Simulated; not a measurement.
# GdPb2Rb, PBE with spin-orbit coupling: a self-consistent calculation at fixed positions

Program: an electronic-structure code (development build), plane waves with its own PAW datasets. The cell is a known structure type with other elements put in, then strained and with its atoms displaced. It was generated, and needn't be a real material.

## Input

Lengths are in Å, energies in eV and positions fractional. Keys for the starting density, mixing and convergence are left out.

```yaml
crystal:
  lattice:
    - [4.147794, 0.119124, 0.019965]
    - [-1.970733, 3.505267, 0.037544]
    - [-2.002783, 1.229665, 7.442188]
  atoms:
    - { symbol: Gd, position: [0.504575, 0.496082, 0.495665], spin: 7, spin_axis: [-0.25662, 0.15756, 0.95358] }
    - { symbol: Pb, position: [0.220772, 0.772596, 0.66302] }
    - { symbol: Pb, position: [0.783768, 0.209201, 0.344686] }
    - { symbol: Rb, position: [0.990839, 0.998651, 0.998625] }
kpoints:
  mp_grid: { grid: [5, 5, 3], shift: [0.5, 0.0, 0.0] }
magnetization:
  noncollinear: true
  spin_orbit: true
scf:
  occupations: { method: fermi_dirac, width: 0.0133 }
hamiltonian:
  pseudopotentials: { kind: paw_fr }
  xc: pbe
basis:
  ecutwfc: 420
```

## Result

- Free energy: -36496.4755 eV per cell, -9124.1189 eV per atom (its zero depends on the PAW datasets)
- Energy extrapolated to zero smearing: -36496.4743 eV per cell
- Valence electrons: 55
- k-points at the start of the run: 75
- Spin: spinor wavefunctions
- Total spin moment of the cell: about (5.4, 4.3, -0.1) μB

Electrons near each atom are the smooth valence density's integral over a sphere (radii in Å: Gd 1.40, Pb 1.40, Rb 1.40). The spheres may overlap, only waves up to 11 Å⁻¹ are summed, and the values aren't ionic charges. The spin moments are the program's own, under a smooth weight round each atom that overlaps its neighbours', so an atom can show some of a neighbour's spin and they needn't add up to the total.

| Atom | Electrons | Spin moment (x, y, z), μB |
|---|---|---|
| Gd 1 | 16.48 | 5.14, 4.05, -0.15 |
| Pb 2 | 12.47 | 0.01, 0.01, 0.00 |
| Pb 3 | 12.54 | 0.02, 0.02, 0.00 |
| Rb 4 | 7.52 | 0.00, 0.00, 0.00 |

Long-wave Fourier components of the smooth valence density, as its integral over the cell times exp(-iG·r), in electrons:

| h k l | d, Å | Re | Im |
|---|---|---|---|
| 0 0 1 | 7.434 | -22.1 | -0.05 |
| 0 0 2 | 3.717 | 9.78 | 1.15 |
| 1 0 0 | 3.637 | -3.45 | 0.59 |
| 0 1 0 | 3.501 | -3.38 | -0.05 |
| 1 0 -1 | 3.467 | 0.59 | -0.58 |
| 1 -1 -1 | 3.455 | -3.77 | 1.00 |
| 0 1 1 | 3.417 | 0.59 | 0.15 |
| 1 -1 0 | 3.329 | 0.77 | 0.71 |
| 1 0 1 | 3.098 | 26.2 | -0.17 |
| 1 -1 -2 | 2.969 | 25.3 | -1.22 |
| 0 1 -1 | 2.965 | 25.0 | 0.85 |
| 0 1 2 | 2.819 | 5.31 | -0.58 |
| 1 0 -2 | 2.806 | 5.26 | 1.36 |
| 1 -1 1 | 2.743 | 5.18 | -0.61 |

This state isn't known to be the ground state.
